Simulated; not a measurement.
# Br8Pa2, r2SCAN: a self-consistent calculation at fixed positions

Program: an electronic-structure code (development build), plane waves with its own PAW datasets. The cell is disordered. It was generated, and needn't be a real material.

## Input

Lengths are in Å, energies in eV and positions fractional. Keys for the starting density, mixing and convergence are left out.

```yaml
crystal:
  lattice:
    - [7.200527, -0.58717, -0.800866]
    - [-0.881305, 6.467523, -1.47121]
    - [1.538088, -0.066304, 7.044157]
  atoms:
    - { symbol: Br, position: [0.645236, 0.274748, 0.674334] }
    - { symbol: Br, position: [0.305276, 0.834276, 0.581886] }
    - { symbol: Br, position: [0.400131, 0.774597, 0.161527] }
    - { symbol: Br, position: [0.133669, 0.06415, 0.35852] }
    - { symbol: Br, position: [0.083424, 0.481185, 0.3131] }
    - { symbol: Br, position: [0.810837, 0.074404, 0.13957] }
    - { symbol: Br, position: [0.556421, 0.38166, 0.320283] }
    - { symbol: Br, position: [0.38002, 0.113681, 0.967915] }
    - { symbol: Pa, position: [0.114445, 0.425101, 0.810132] }
    - { symbol: Pa, position: [0.805523, 0.800778, 0.651104] }
kpoints:
  mp_grid: { grid: [3, 3, 3], shift: [0.0, 0.5, 0.5] }
magnetization:
  spin_polarized: false
scf:
  occupations: { method: fermi_dirac }
  lower_state_search: "off"
hamiltonian:
  pseudopotentials: { kind: paw }
  xc: r2scan
basis:
  ecutwfc: 500
```

## Result

- Free energy: -49656.8824 eV per cell, -4965.6882 eV per atom (its zero depends on the PAW datasets)
- Energy extrapolated to zero smearing: -49656.5395 eV per cell
- Valence electrons: 82
- k-points at the start of the run: 14
- Spin: not polarised

Electrons near each atom are the smooth valence density's integral over a sphere (radii in Å: Br 1.40, Pa 1.40). The spheres may overlap, only waves up to 11 Å⁻¹ are summed, and the values aren't ionic charges.

| Atom | Electrons |
|---|---|
| Br 1 | 6.00 |
| Br 2 | 6.00 |
| Br 3 | 5.99 |
| Br 4 | 6.00 |
| Br 5 | 6.02 |
| Br 6 | 5.97 |
| Br 7 | 5.98 |
| Br 8 | 5.98 |
| Pa 9 | 9.42 |
| Pa 10 | 9.42 |

Long-wave Fourier components of the smooth valence density, as its integral over the cell times exp(-iG·r), in electrons:

| h k l | d, Å | Re | Im |
|---|---|---|---|
| 1 0 0 | 7.131 | 2.08 | -5.45 |
| 0 0 1 | 6.965 | -5.83 | 1.73 |
| 0 1 0 | 6.388 | 2.12 | -3.50 |
| 0 1 -1 | 5.389 | 4.56 | -3.65 |
| 1 -1 0 | 5.201 | -5.08 | 2.82 |
| 1 0 1 | 5.142 | -7.48 | 0.03 |
| 1 0 -1 | 4.837 | 1.37 | -6.96 |
| 1 -1 1 | 4.744 | -2.85 | 7.14 |
| 1 1 0 | 4.411 | -3.34 | 3.04 |
| 0 1 1 | 4.233 | -0.64 | -8.30 |
| 1 1 -1 | 3.960 | 0.85 | 12.7 |
| 1 -1 -1 | 3.760 | -5.39 | 6.72 |
| 2 0 0 | 3.565 | -4.50 | -2.73 |
| 1 1 1 | 3.530 | -10.3 | -9.49 |

This state isn't known to be the ground state.
